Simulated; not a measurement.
# Be2N2, r2SCAN: a self-consistent calculation at fixed positions

Program: an electronic-structure code (development build), plane waves with its own PAW datasets. The cell is a known structure type with other elements put in, then strained and with its atoms displaced. It was generated, and needn't be a real material.

## Input

Lengths are in Å, energies in eV and positions fractional. Keys for the starting density, mixing and convergence are left out.

```yaml
crystal:
  lattice:
    - [1.374125, 2.345294, 0.007573]
    - [-1.393778, 2.356641, 0.008322]
    - [-0.001216, 0.014891, 4.381979]
  atoms:
    - { symbol: Be, position: [0.325331, 0.326667, 6.2e-05] }
    - { symbol: Be, position: [0.619177, 0.699336, 0.499712] }
    - { symbol: "N", position: [0.307346, 0.36996, 0.377868] }
    - { symbol: "N", position: [0.657033, 0.663696, 0.881716] }
kpoints:
  mp_grid: { grid: [7, 7, 4], shift: [0.5, 0.0, 0.5] }
magnetization:
  spin_polarized: false
scf:
  occupations: { method: gaussian, width: 0.0237 }
  lower_state_search: "off"
hamiltonian:
  pseudopotentials: { kind: paw }
  xc: r2scan
basis:
  ecutwfc: 500
```

## Result

- Free energy: -956.5251 eV per cell, -239.1313 eV per atom (its zero depends on the PAW datasets)
- Energy extrapolated to zero smearing: -956.5245 eV per cell
- Valence electrons: 14
- k-points at the start of the run: 98
- Spin: not polarised

Electrons near each atom are the smooth valence density's integral over a sphere (radii in Å: Be 1.31, N 1.02). The spheres may overlap, only waves up to 11 Å⁻¹ are summed, and the values aren't ionic charges.

| Atom | Electrons |
|---|---|
| Be 1 | 4.14 |
| Be 2 | 4.08 |
| N 3 | 5.00 |
| N 4 | 5.00 |

Long-wave Fourier components of the smooth valence density, as its integral over the cell times exp(-iG·r), in electrons:

| h k l | d, Å | Re | Im |
|---|---|---|---|
| 0 0 1 | 4.382 | 0.07 | -0.08 |
| 0 1 0 | 2.394 | -3.53 | 0.36 |
| 1 0 0 | 2.377 | -2.81 | -0.35 |
| 1 1 0 | 2.351 | -2.58 | -0.04 |
| 0 0 2 | 2.191 | 0.67 | 4.88 |
| 0 1 1 | 2.104 | -2.24 | 2.64 |
| 0 1 -1 | 2.097 | 2.71 | 2.05 |
| 1 0 1 | 2.092 | -3.04 | 2.40 |
| 1 0 -1 | 2.087 | 2.47 | 2.97 |
| 1 1 1 | 2.077 | 2.70 | -2.65 |
| 1 1 -1 | 2.066 | -2.79 | -2.71 |
| 0 1 2 | 1.619 | -0.28 | -1.46 |
| 1 0 2 | 1.613 | 0.07 | -1.11 |
| 0 1 -2 | 1.613 | 0.05 | 1.59 |

This state isn't known to be the ground state.
